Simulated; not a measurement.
# Y6Ag6Mg6, r2SCAN: a self-consistent calculation at fixed positions

Program: an electronic-structure code (development build), plane waves with its own PAW datasets. The cell is disordered. It was generated, and needn't be a real material.

## Input

Lengths are in Å, energies in eV and positions fractional. Keys for the starting density, mixing and convergence are left out.

```yaml
crystal:
  lattice:
    - [8.598823, 0.199531, -1.144414]
    - [-0.910426, 7.098176, 0.151727]
    - [-1.553558, -0.628548, 7.877965]
  atoms:
    - { symbol: "Y", position: [0.852931, 0.762932, 0.429546] }
    - { symbol: "Y", position: [0.610906, 0.595291, 0.02556] }
    - { symbol: "Y", position: [0.697915, 0.370598, 0.695361] }
    - { symbol: "Y", position: [0.199013, 0.504471, 0.891293] }
    - { symbol: "Y", position: [0.18066, 0.683334, 0.31221] }
    - { symbol: "Y", position: [0.578914, 0.024882, 0.18093] }
    - { symbol: Ag, position: [0.92098, 0.053309, 0.773585] }
    - { symbol: Ag, position: [0.618525, 0.782157, 0.686353] }
    - { symbol: Ag, position: [0.425005, 0.217892, 0.841008] }
    - { symbol: Ag, position: [0.9927, 0.019241, 0.167858] }
    - { symbol: Ag, position: [0.18789, 0.303544, 0.496323] }
    - { symbol: Ag, position: [0.43651, 0.047473, 0.48438] }
    - { symbol: Mg, position: [0.851607, 0.323677, 0.405369] }
    - { symbol: Mg, position: [0.916585, 0.708269, 0.924887] }
    - { symbol: Mg, position: [0.282262, 0.249906, 0.199454] }
    - { symbol: Mg, position: [0.514228, 0.549564, 0.358694] }
    - { symbol: Mg, position: [0.197689, 0.935625, 0.633959] }
    - { symbol: Mg, position: [0.211823, 0.926963, 0.980398] }
kpoints:
  mp_grid: { grid: [3, 3, 3], shift: [0.5, 0.0, 0.0] }
magnetization:
  spin_polarized: false
scf:
  occupations: { method: cold, width: 0.019 }
  lower_state_search: "off"
hamiltonian:
  pseudopotentials: { kind: paw }
  xc: r2scan
basis:
  ecutwfc: 500
```

## Result

- Free energy: -80336.4995 eV per cell, -4463.1389 eV per atom (its zero depends on the PAW datasets)
- Energy extrapolated to zero smearing: -80336.4988 eV per cell
- Valence electrons: 240
- k-points at the start of the run: 14
- Spin: not polarised

Electrons near each atom are the smooth valence density's integral over a sphere (radii in Å: Y 1.40, Ag 1.40, Mg 1.40). The spheres may overlap, only waves up to 11 Å⁻¹ are summed, and the values aren't ionic charges.

| Atom | Electrons |
|---|---|
| Y 1 | 8.84 |
| Y 2 | 8.85 |
| Y 3 | 8.79 |
| Y 4 | 8.75 |
| Y 5 | 8.79 |
| Y 6 | 8.79 |
| Ag 7 | 18.03 |
| Ag 8 | 18.05 |
| Ag 9 | 18.12 |
| Ag 10 | 18.03 |
| Ag 11 | 18.03 |
| Ag 12 | 18.11 |
| Mg 13 | 8.88 |
| Mg 14 | 9.10 |
| Mg 15 | 9.04 |
| Mg 16 | 9.01 |
| Mg 17 | 8.99 |
| Mg 18 | 9.09 |

Long-wave Fourier components of the smooth valence density, as its integral over the cell times exp(-iG·r), in electrons:

| h k l | d, Å | Re | Im |
|---|---|---|---|
| 1 0 0 | 8.153 | -3.48 | -14.5 |
| 0 0 1 | 7.606 | -15.3 | 14.1 |
| 0 1 0 | 7.100 | 36.2 | -12.4 |
| 1 0 -1 | 6.777 | 24.6 | 11.8 |
| 1 -1 0 | 5.713 | 41.3 | -12.8 |
| 0 1 -1 | 5.383 | 2.56 | 4.64 |
| 1 1 0 | 5.055 | -15.0 | -1.18 |
| 0 1 1 | 5.017 | 1.94 | 16.7 |
| 1 -1 -1 | 5.002 | 10.3 | -16.3 |
| 1 0 1 | 4.829 | -1.00 | -7.42 |
| 1 1 -1 | 4.808 | 25.1 | 25.7 |
| 1 -1 1 | 4.231 | 17.5 | -7.78 |
| 2 0 -1 | 4.213 | 14.2 | 7.41 |
| 2 0 0 | 4.076 | 9.61 | -0.48 |

This state isn't known to be the ground state.
